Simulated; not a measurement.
# MnScCs2F6, r2SCAN +U: a self-consistent calculation at fixed positions

Program: an electronic-structure code (development build), plane waves with its own PAW datasets. The cell is a known structure type with other elements put in, then strained and with its atoms displaced. It was generated, and needn't be a real material.

## Input

Lengths are in Å, energies in eV and positions fractional. Keys for the starting density, mixing and convergence are left out.

```yaml
crystal:
  lattice:
    - [-0.00764, 4.434927, 4.411846]
    - [4.392124, 0.009274, 4.394933]
    - [4.418205, 4.444095, -0.016808]
  symmetry: { detect: false, time_reversal: true }
  atoms:
    - { symbol: Mn, position: [0.014098, 0.996678, 0.001988], spin: 4.5 }
    - { symbol: Sc, position: [0.493194, 0.495757, 0.520286] }
    - { symbol: Cs, position: [0.244767, 0.251242, 0.26454] }
    - { symbol: Cs, position: [0.756121, 0.763635, 0.744847] }
    - { symbol: F, position: [0.215813, 0.2294, 0.746231] }
    - { symbol: F, position: [0.788162, 0.800093, 0.191203] }
    - { symbol: F, position: [0.795885, 0.223243, 0.204401] }
    - { symbol: F, position: [0.213094, 0.777202, 0.780691] }
    - { symbol: F, position: [0.204835, 0.798103, 0.215512] }
    - { symbol: F, position: [0.776962, 0.224268, 0.789157] }
kpoints:
  mp_grid: { grid: [4, 4, 4], shift: [0.0, 0.0, 0.5] }
magnetization:
  spin_polarized: true
scf:
  occupations: { method: fermi_dirac }
  lower_state_search: standard
hamiltonian:
  pseudopotentials: { kind: paw }
  xc: r2scan
  hubbard:
    projectors: all-electron-ortho-atomic
    sites: [{ species: Mn, l: d, u_eff: 2.51 }]
    double_counting: amf
basis:
  ecutwfc: 500
```

## Result

- Free energy: -22286.6055 eV per cell, -2228.6605 eV per atom (its zero depends on the PAW datasets)
- Energy extrapolated to zero smearing: -22286.5974 eV per cell
- Valence electrons: 86
- k-points at the start of the run: 32
- Spin: collinear
- Total spin moment of the cell: about 0.0 μB

Electrons near each atom are the smooth valence density's integral over a sphere (radii in Å: Mn 1.40, Sc 1.40, Cs 1.40, F 0.96). The spheres may overlap, only waves up to 11 Å⁻¹ are summed, and the values aren't ionic charges. The spin moments are the program's own, from other spheres that don't overlap.

| Atom | Electrons | Spin moment, μB |
|---|---|---|
| Mn 1 | 15.68 | 0.78 |
| Sc 2 | 9.26 | -0.71 |
| Cs 3 | 6.70 | 0.00 |
| Cs 4 | 6.70 | -0.01 |
| F 5 | 6.76 | 0.01 |
| F 6 | 6.77 | 0.01 |
| F 7 | 6.76 | 0.01 |
| F 8 | 6.75 | 0.01 |
| F 9 | 6.80 | 0.02 |
| F 10 | 6.74 | 0.00 |

Eigenvalues of the Hubbard occupation matrices (spin up; spin down):

- Mn 1 3d: 0.10 0.11 0.98 0.99 0.99; 0.05 0.10 0.11 0.97 0.97

Long-wave Fourier components of the smooth valence density, as its integral over the cell times exp(-iG·r), in electrons:

| h k l | d, Å | Re | Im |
|---|---|---|---|
| 0 0 1 | 5.122 | 12.0 | 1.49 |
| 1 0 0 | 5.108 | 13.9 | -1.43 |
| 1 1 1 | 5.096 | 12.6 | -0.22 |
| 0 1 0 | 5.082 | 12.9 | -0.48 |
| 1 0 1 | 4.435 | 23.6 | 0.50 |
| 1 1 0 | 4.412 | 23.8 | 0.92 |
| 0 1 1 | 4.409 | 23.6 | -0.22 |
| 1 1 2 | 3.133 | 13.7 | 0.05 |
| 1 0 -1 | 3.131 | 14.7 | 4.26 |
| 2 1 1 | 3.128 | 14.6 | -3.62 |
| 0 1 -1 | 3.128 | 14.5 | 4.28 |
| 1 -1 0 | 3.120 | 14.3 | -0.88 |
| 1 2 1 | 3.107 | 13.9 | -2.90 |
| 1 0 2 | 2.676 | 1.19 | 0.49 |

This state isn't known to be the ground state.
